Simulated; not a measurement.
# O6KClAs4, r2SCAN: a self-consistent calculation at fixed positions

Program: an electronic-structure code (development build), plane waves with its own PAW datasets. The cell is strained, with displaced atoms. It was generated, and needn't be a real material.

## Input

Lengths are in Å, energies in eV and positions fractional. Keys for the starting density, mixing and convergence are left out.

```yaml
crystal:
  lattice:
    - [5.343673, -0.000721, -0.004243]
    - [-2.67246, 4.632584, 0.003508]
    - [-0.007175, 0.002708, 9.040999]
  atoms:
    - { symbol: O, position: [0.488106, 0.011697, 0.299948] }
    - { symbol: O, position: [0.500842, 0.484851, 0.312067] }
    - { symbol: O, position: [0.996192, 0.522687, 0.331596] }
    - { symbol: O, position: [0.028063, 0.52237, 0.678942] }
    - { symbol: O, position: [0.514385, 0.477682, 0.695654] }
    - { symbol: O, position: [0.501203, 0.033621, 0.687638] }
    - { symbol: K, position: [0.964493, 0.988891, 0.506668] }
    - { symbol: Cl, position: [0.997756, 0.020077, 0.019254] }
    - { symbol: As, position: [0.361274, 0.685971, 0.202119] }
    - { symbol: As, position: [0.680158, 0.326596, 0.213011] }
    - { symbol: As, position: [0.328437, 0.67736, 0.801597] }
    - { symbol: As, position: [0.674695, 0.348514, 0.785845] }
kpoints:
  mp_grid: { grid: [4, 4, 2], shift: [0.0, 0.5, 0.0] }
magnetization:
  spin_polarized: false
scf:
  occupations: { method: fermi_dirac, width: 0.0889 }
  lower_state_search: "off"
hamiltonian:
  pseudopotentials: { kind: paw }
  xc: r2scan
basis:
  ecutwfc: 500
```

## Result

- Free energy: -25495.1581 eV per cell, -2124.5965 eV per atom (its zero depends on the PAW datasets)
- Energy extrapolated to zero smearing: -25495.1581 eV per cell
- Valence electrons: 112
- k-points at the start of the run: 16
- Spin: not polarised

Electrons near each atom are the smooth valence density's integral over a sphere (radii in Å: O 0.95, K 1.40, Cl 1.28, As 1.40). The spheres may overlap, only waves up to 11 Å⁻¹ are summed, and the values aren't ionic charges.

| Atom | Electrons |
|---|---|
| O 1 | 5.95 |
| O 2 | 5.76 |
| O 3 | 5.67 |
| O 4 | 5.76 |
| O 5 | 5.95 |
| O 6 | 5.80 |
| K 7 | 7.78 |
| Cl 8 | 6.15 |
| As 9 | 14.56 |
| As 10 | 15.45 |
| As 11 | 14.39 |
| As 12 | 16.03 |

Long-wave Fourier components of the smooth valence density, as its integral over the cell times exp(-iG·r), in electrons:

| h k l | d, Å | Re | Im |
|---|---|---|---|
| 0 0 1 | 9.041 | -0.20 | -0.45 |
| 0 1 0 | 4.632 | -21.6 | -0.18 |
| 1 -1 0 | 4.629 | -24.3 | -2.45 |
| 1 0 0 | 4.628 | -23.0 | 2.82 |
| 0 0 2 | 4.521 | -50.9 | -1.38 |
| 0 1 1 | 4.124 | -2.02 | -1.42 |
| 1 -1 -1 | 4.123 | -5.40 | 3.04 |
| 1 0 -1 | 4.122 | -6.44 | -3.35 |
| 0 1 -1 | 4.122 | -2.67 | 3.68 |
| 1 0 1 | 4.118 | -3.72 | -0.75 |
| 1 -1 1 | 4.118 | -1.42 | 2.73 |
| 1 -1 -2 | 3.237 | 32.0 | 6.43 |
| 0 1 2 | 3.236 | 29.4 | -2.00 |
| 1 0 -2 | 3.236 | 34.1 | -1.28 |

This state isn't known to be the ground state.
